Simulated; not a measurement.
# Sc3OsC4, PBE with spin-orbit coupling: a self-consistent calculation at fixed positions

Program: an electronic-structure code (development build), plane waves with its own PAW datasets. The cell matches entry 4302611 of the Crystallography Open Database, at 1.048 times its volume per atom.

## Input

Lengths are in Å, energies in eV and positions fractional. Keys for the starting density, mixing and convergence are left out.

```yaml
crystal:
  lattice:
    - [0.0, 4.55049, 0.0]
    - [3.379903, 0.0, 0.0]
    - [1.689951, 2.275245, -6.276556]
  atoms:
    - { symbol: Sc, position: [0.5, 0.0, 0.0] }
    - { symbol: Sc, position: [0.19096, 0.19096, 0.61808] }
    - { symbol: Sc, position: [0.80904, 0.80904, 0.38192] }
    - { symbol: Os, position: [0.0, 0.5, 0.0] }
    - { symbol: C, position: [0.53279, 0.37139, 0.25722] }
    - { symbol: C, position: [0.20999, 0.37139, 0.25722] }
    - { symbol: C, position: [0.46721, 0.62861, 0.74278] }
    - { symbol: C, position: [0.79001, 0.62861, 0.74278] }
kpoints:
  mp_grid: { grid: [4, 6, 3], shift: [0.5, 0.5, 0.0] }
magnetization:
  noncollinear: true
  spin_orbit: true
scf:
  occupations: { method: fermi_dirac, width: 0.0131 }
hamiltonian:
  pseudopotentials: { kind: paw_fr }
  xc: pbe
basis:
  ecutwfc: 420
```

## Result

- Free energy: -18828.5969 eV per cell, -2353.5746 eV per atom (its zero depends on the PAW datasets)
- Energy extrapolated to zero smearing: -18828.5968 eV per cell
- Valence electrons: 65
- k-points at the start of the run: 36
- Spin: spinor wavefunctions, with every site's spin moment under 0.01 μB

Electrons near each atom are the smooth valence density's integral over a sphere (radii in Å: Sc 1.40, Os 1.40, C 1.06). The spheres may overlap, only waves up to 11 Å⁻¹ are summed, and the values aren't ionic charges.

| Atom | Electrons |
|---|---|
| Sc 1 | 9.91 |
| Sc 2 | 9.79 |
| Sc 3 | 9.79 |
| Os 4 | 15.01 |
| C 5 | 4.05 |
| C 6 | 4.05 |
| C 7 | 4.05 |
| C 8 | 4.05 |

Long-wave Fourier components of the smooth valence density, as its integral over the cell times exp(-iG·r), in electrons:

| h k l | d, Å | Re | Im |
|---|---|---|---|
| 0 0 1 | 6.277 | 8.79 | 0.00 |
| 1 0 0 | 4.278 | 5.29 | 0.00 |
| 1 0 1 | 4.278 | 5.29 | 0.00 |
| 0 1 0 | 3.264 | -5.13 | 0.00 |
| 0 1 1 | 3.264 | -5.13 | 0.00 |
| 0 0 2 | 3.138 | 7.51 | 0.00 |
| 1 0 2 | 3.080 | -5.00 | 0.00 |
| 1 0 -1 | 3.080 | -5.00 | 0.00 |
| 1 1 1 | 2.713 | 2.20 | 0.00 |
| 1 -1 0 | 2.713 | 2.20 | 0.00 |
| 0 1 2 | 2.629 | -6.01 | 0.00 |
| 0 1 -1 | 2.629 | -6.01 | 0.00 |
| 1 1 0 | 2.491 | -20.6 | 0.00 |
| 1 1 2 | 2.491 | -20.6 | 0.00 |

This state isn't known to be the ground state.
